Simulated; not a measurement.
# Tl, r2SCAN: a self-consistent calculation at fixed positions

Program: an electronic-structure code (development build), plane waves with its own PAW datasets. The cell is a known structure type with other elements put in, then strained and with its atoms displaced. It was generated, and needn't be a real material.

## Input

Lengths are in Å, energies in eV and positions fractional. Keys for the starting density, mixing and convergence are left out.

```yaml
crystal:
  lattice:
    - [-0.009693, 2.533128, 2.537944]
    - [2.549566, -0.052472, 2.580722]
    - [2.528211, 2.554551, -0.031117]
  atoms:
    - { symbol: Tl, position: [0.876977, 0.072305, 0.107411] }
kpoints:
  mp_grid: { grid: [6, 6, 6], shift: [0.0, 0.0, 0.0] }
magnetization:
  spin_polarized: false
scf:
  occupations: { method: fermi_dirac }
  lower_state_search: "off"
hamiltonian:
  pseudopotentials: { kind: paw }
  xc: r2scan
basis:
  ecutwfc: 500
```

## Result

- Free energy: -11458.5431 eV per cell, -11458.5431 eV per atom (its zero depends on the PAW datasets)
- Energy extrapolated to zero smearing: -11458.5316 eV per cell
- Valence electrons: 13
- k-points at the start of the run: 112
- Spin: not polarised

Electrons near each atom are the smooth valence density's integral over a sphere (radii in Å: Tl 1.40). The spheres may overlap, only waves up to 11 Å⁻¹ are summed, and the values aren't ionic charges.

| Atom | Electrons |
|---|---|
| Tl 1 | 11.20 |

Long-wave Fourier components of the smooth valence density, as its integral over the cell times exp(-iG·r), in electrons:

| h k l | d, Å | Re | Im |
|---|---|---|---|
| 0 1 0 | 3.004 | 6.22 | -3.04 |
| 0 0 1 | 2.970 | 5.34 | -4.27 |
| 1 0 0 | 2.938 | 4.83 | 4.71 |
| 1 1 1 | 2.923 | 6.28 | -2.34 |
| 1 1 0 | 2.574 | 5.45 | 1.80 |
| 1 0 1 | 2.569 | 5.70 | 0.56 |
| 0 1 1 | 2.544 | 2.42 | -5.11 |
| 0 1 -1 | 1.845 | 3.18 | 0.71 |
| 1 -1 0 | 1.819 | 1.06 | 2.97 |
| 1 2 1 | 1.813 | 2.16 | -2.27 |
| 1 0 -1 | 1.805 | 0.38 | 3.08 |
| 1 1 2 | 1.797 | 1.58 | -2.64 |
| 2 1 1 | 1.793 | 2.80 | 1.24 |
| 1 -1 1 | 1.566 | 1.85 | 1.14 |

This state isn't known to be the ground state.
